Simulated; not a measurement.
# Te10Hf2, r2SCAN: a self-consistent calculation at fixed positions

Program: an electronic-structure code (development build), plane waves with its own PAW datasets. The cell is a crystal's, with a point defect. It was generated, and needn't be a real material.

## Input

Lengths are in Å, energies in eV and positions fractional. Keys for the starting density, mixing and convergence are left out.

```yaml
crystal:
  lattice:
    - [3.932996, 0.012087, 0.029536]
    - [1.94446, -7.258074, 0.008417]
    - [-0.102039, -0.012034, -13.716168]
  atoms:
    - { symbol: Te, position: [0.654878, 0.640431, 0.746863] }
    - { symbol: Te, position: [0.376138, 0.313245, 0.263709] }
    - { symbol: Te, position: [0.32572, 0.613792, 0.565304] }
    - { symbol: Te, position: [0.813371, 0.414828, 0.055677] }
    - { symbol: Te, position: [0.894933, 0.495434, 0.432021] }
    - { symbol: Hf, position: [0.128657, 0.560285, 0.951538] }
    - { symbol: Hf, position: [0.325559, 0.347265, 0.763113] }
    - { symbol: Te, position: [0.572605, 0.645902, 0.25729] }
    - { symbol: Te, position: [0.027531, 0.146923, 0.862254] }
    - { symbol: Te, position: [0.097562, 0.826463, 0.355117] }
    - { symbol: Te, position: [0.00229, 0.867624, 0.163734] }
    - { symbol: Te, position: [0.8684, 0.18754, 0.653019] }
kpoints:
  mp_grid: { grid: [5, 3, 2], shift: [0.0, 0.0, 0.0] }
magnetization:
  spin_polarized: false
scf:
  occupations: { method: fermi_dirac }
  lower_state_search: "off"
hamiltonian:
  pseudopotentials: { kind: paw }
  xc: r2scan
basis:
  ecutwfc: 500
```

## Result

- Free energy: -101409.3512 eV per cell, -8450.7793 eV per atom (its zero depends on the PAW datasets)
- Energy extrapolated to zero smearing: -101409.2795 eV per cell
- Valence electrons: 212
- k-points at the start of the run: 16
- Spin: not polarised

Electrons near each atom are the smooth valence density's integral over a sphere (radii in Å: Te 1.40, Hf 1.40). The spheres may overlap, only waves up to 11 Å⁻¹ are summed, and the values aren't ionic charges.

| Atom | Electrons |
|---|---|
| Te 1 | 14.21 |
| Te 2 | 14.07 |
| Te 3 | 14.14 |
| Te 4 | 14.42 |
| Te 5 | 14.16 |
| Hf 6 | 24.03 |
| Hf 7 | 24.21 |
| Te 8 | 14.36 |
| Te 9 | 14.21 |
| Te 10 | 14.37 |
| Te 11 | 14.21 |
| Te 12 | 14.25 |

Long-wave Fourier components of the smooth valence density, as the integral over the cell of the density times exp(-iG·r), in electrons:

| h k l | d, Å | Re | Im |
|---|---|---|---|
| 0 0 1 | 13.715 | 9.82 | 11.0 |
| 0 1 0 | 7.264 | -66.2 | -1.55 |
| 0 0 2 | 6.857 | -33.8 | 13.5 |
| 0 1 1 | 6.424 | 28.7 | -21.3 |
| 0 1 -1 | 6.415 | -41.8 | 1.83 |
| 0 1 2 | 4.991 | -16.9 | 5.56 |
| 0 1 -2 | 4.982 | -13.8 | 24.3 |
| 0 0 3 | 4.572 | 12.1 | 0.80 |
| 0 1 3 | 3.872 | -26.3 | 6.70 |
| 0 1 -3 | 3.866 | -2.19 | -5.35 |
| 1 0 0 | 3.802 | 27.3 | -18.6 |
| 1 1 0 | 3.790 | 14.5 | 9.93 |
| 1 0 -1 | 3.678 | 7.54 | -1.52 |
| 1 1 -1 | 3.666 | -13.0 | 14.9 |

This state isn't known to be the ground state.
